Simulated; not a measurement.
# SBr2, PBE: a self-consistent calculation at fixed positions

Program: an electronic-structure code (development build), plane waves with its own PAW datasets. The cell is a known structure type with other elements put in, then strained and with its atoms displaced. It was generated, and needn't be a real material.

## Input

Lengths are in Å, energies in eV and positions fractional. Keys for the starting density, mixing and convergence are left out.

```yaml
crystal:
  lattice:
    - [0.075667, 3.521389, 3.607577]
    - [3.499773, 0.093324, 3.58992]
    - [3.478477, 3.482435, 0.11462]
  atoms:
    - { symbol: S, position: [0.992341, 0.044818, 0.004456] }
    - { symbol: Br, position: [0.190894, 0.252316, 0.289013] }
    - { symbol: Br, position: [0.872643, 0.722303, 0.738744] }
kpoints:
  mp_grid: { grid: [5, 5, 5], shift: [0.5, 0.5, 0.0] }
magnetization:
  spin_polarized: false
scf:
  occupations: { method: fermi_dirac }
  lower_state_search: "off"
hamiltonian:
  pseudopotentials: { kind: paw }
  xc: pbe
basis:
  ecutwfc: 420
```

## Result

- Free energy: -6466.1459 eV per cell, -2155.3820 eV per atom (its zero depends on the PAW datasets)
- Energy extrapolated to zero smearing: -6466.0999 eV per cell
- Valence electrons: 20
- k-points at the start of the run: 63
- Spin: not polarised

Electrons near each atom are the smooth valence density's integral over a sphere (radii in Å: S 1.32, Br 1.40). The spheres may overlap, only waves up to 11 Å⁻¹ are summed, and the values aren't ionic charges.

| Atom | Electrons |
|---|---|
| S 1 | 4.79 |
| Br 2 | 5.85 |
| Br 3 | 5.85 |

Long-wave Fourier components of the smooth valence density, as its integral over the cell times exp(-iG·r), in electrons:

| h k l | d, Å | Re | Im |
|---|---|---|---|
| 1 1 1 | 4.129 | 0.98 | -0.40 |
| 1 0 0 | 4.011 | 7.95 | -0.74 |
| 0 1 0 | 3.985 | 2.70 | -1.03 |
| 0 0 1 | 3.954 | 2.30 | -0.01 |
| 1 1 0 | 3.538 | -3.30 | 0.01 |
| 1 0 1 | 3.453 | -3.07 | 1.88 |
| 0 1 1 | 3.450 | -3.82 | -0.89 |
| 2 1 1 | 2.519 | 3.71 | -1.21 |
| 1 2 1 | 2.505 | 5.12 | -1.38 |
| 1 1 2 | 2.459 | 4.97 | -1.49 |
| 1 0 -1 | 2.437 | 3.94 | -0.12 |
| 0 1 -1 | 2.426 | 4.95 | 0.17 |
| 1 -1 0 | 2.423 | 3.79 | -0.24 |
| 2 2 1 | 2.166 | 2.51 | -1.04 |

This state isn't known to be the ground state.
